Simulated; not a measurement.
# Sr2H2Br2, PBE: a self-consistent calculation at fixed positions

Program: an electronic-structure code (development build), plane waves with its own PAW datasets. The cell is strained, with displaced atoms. It was generated, and needn't be a real material.

## Input

Lengths are in Å, energies in eV and positions fractional. Keys for the starting density, mixing and convergence are left out.

```yaml
crystal:
  lattice:
    - [4.316638, -0.013313, -0.007299]
    - [-0.013313, 4.299767, -0.043779]
    - [-0.012508, -0.075023, 7.320583]
  atoms:
    - { symbol: Sr, position: [0.019849, 0.498275, 0.159565] }
    - { symbol: Sr, position: [0.483145, 0.9846, 0.828541] }
    - { symbol: H, position: [0.965218, 0.989532, 0.991563] }
    - { symbol: H, position: [0.478852, 0.497737, 0.989755] }
    - { symbol: Br, position: [0.978559, 0.477178, 0.70229] }
    - { symbol: Br, position: [0.460418, 0.97812, 0.309324] }
kpoints:
  mp_grid: { grid: [4, 4, 3], shift: [0.0, 0.5, 0.5] }
magnetization:
  spin_polarized: false
scf:
  occupations: { method: fermi_dirac }
  lower_state_search: "off"
hamiltonian:
  pseudopotentials: { kind: paw }
  xc: pbe
basis:
  ecutwfc: 420
```

## Result

- Free energy: -12694.5784 eV per cell, -2115.7631 eV per atom (its zero depends on the PAW datasets)
- Energy extrapolated to zero smearing: -12694.5784 eV per cell
- Valence electrons: 36
- k-points at the start of the run: 24
- Spin: not polarised

Electrons near each atom are the smooth valence density's integral over a sphere (radii in Å: Sr 1.40, H 0.66, Br 1.40). The spheres may overlap, only waves up to 11 Å⁻¹ are summed, and the values aren't ionic charges.

| Atom | Electrons |
|---|---|
| Sr 1 | 8.02 |
| Sr 2 | 8.02 |
| H 3 | 0.67 |
| H 4 | 0.67 |
| Br 5 | 6.13 |
| Br 6 | 6.12 |

Long-wave Fourier components of the smooth valence density, as the integral over the cell of the density times exp(-iG·r), in electrons:

| h k l | d, Å | Re | Im |
|---|---|---|---|
| 0 0 1 | 7.319 | 6.58 | 0.59 |
| 1 0 0 | 4.317 | 0.08 | -1.95 |
| 0 1 0 | 4.299 | -0.03 | 0.58 |
| 0 1 -1 | 3.740 | -1.20 | -2.11 |
| 1 0 -1 | 3.724 | 2.12 | 2.03 |
| 1 0 1 | 3.712 | -0.94 | -2.82 |
| 0 1 1 | 3.674 | -0.13 | 2.62 |
| 0 0 2 | 3.660 | -9.72 | 0.24 |
| 1 -1 0 | 3.056 | -13.7 | 0.51 |
| 1 1 0 | 3.037 | -13.2 | -1.98 |
| 1 -1 1 | 2.832 | -0.89 | 0.42 |
| 1 1 -1 | 2.822 | -2.12 | 0.92 |
| 0 1 -2 | 2.815 | 0.51 | -10.7 |
| 1 -1 -1 | 2.808 | -1.34 | 0.79 |

This state isn't known to be the ground state.
